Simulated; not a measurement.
# Li2Os, a composed functional: a self-consistent calculation at fixed positions

Program: an electronic-structure code (development build), plane waves with its own PAW datasets. The cell is a known structure type with other elements put in, at an estimated volume. It was generated, and needn't be a real material.

## Input

Lengths are in Å, energies in eV and positions fractional. Keys for the starting density, mixing and convergence are left out.

```yaml
crystal:
  lattice:
    - [0.0, 2.44495494, 2.44495494]
    - [2.44495494, 0.0, 2.44495494]
    - [2.44495494, 2.44495494, 0.0]
  atoms:
    - { symbol: Li, position: [0.25, 0.25, 0.25] }
    - { symbol: Li, position: [0.75, 0.75, 0.75] }
    - { symbol: Os, position: [0.5, 0.5, 0.5], spin: 2.0 }
kpoints:
  mp_grid: { grid: [6, 6, 6], shift: [0, 0, 0] }
magnetization:
  spin_polarized: true
scf:
  occupations: { method: fermi_dirac, width: 0.0182 }
hamiltonian:
  pseudopotentials: { kind: paw }
  xc:
    exchange: pbe
    correlation: pbe
    exx: { coeff: 0.259, omega: 0.233 }
basis:
  ecutwfc: 420
```

## Result

- Free energy: -11788.0900 eV per cell, -3929.3633 eV per atom (its zero depends on the PAW datasets)
- Energy extrapolated to zero smearing: -11788.0896 eV per cell
- Valence electrons: 22
- k-points at the start of the run: 16
- Spin: collinear
- Total spin moment of the cell: about 1.2 μB

Electrons near each atom are the smooth valence density's integral over a sphere (radii in Å: Li 1.40, Os 1.40). The spheres may overlap, only waves up to 11 Å⁻¹ are summed, and the values aren't ionic charges. The spin moments are the program's own, from other spheres that don't overlap.

| Atom | Electrons | Spin moment, μB |
|---|---|---|
| Li 1 | 5.36 | -0.01 |
| Li 2 | 5.36 | -0.01 |
| Os 3 | 15.16 | 0.86 |

Long-wave Fourier components of the smooth valence density, as its integral over the cell times exp(-iG·r), in electrons:

| h k l | d, Å | Re | Im |
|---|---|---|---|
| 0 0 1 | 2.823 | -8.56 | 0.00 |
| 0 1 0 | 2.823 | -8.56 | 0.00 |
| 1 0 0 | 2.823 | -8.56 | 0.00 |
| 1 1 1 | 2.823 | -8.56 | 0.00 |
| 0 1 1 | 2.445 | 3.77 | 0.00 |
| 1 0 1 | 2.445 | 3.77 | 0.00 |
| 1 1 0 | 2.445 | 3.77 | 0.00 |
| 0 1 -1 | 1.729 | 6.51 | 0.00 |
| 1 0 -1 | 1.729 | 6.51 | 0.00 |
| 1 1 2 | 1.729 | 6.51 | 0.00 |
| 1 2 1 | 1.729 | 6.51 | 0.00 |
| 1 -1 0 | 1.729 | 6.51 | 0.00 |
| 2 1 1 | 1.729 | 6.51 | 0.00 |
| 0 1 2 | 1.474 | -2.39 | 0.00 |

This state isn't known to be the ground state.
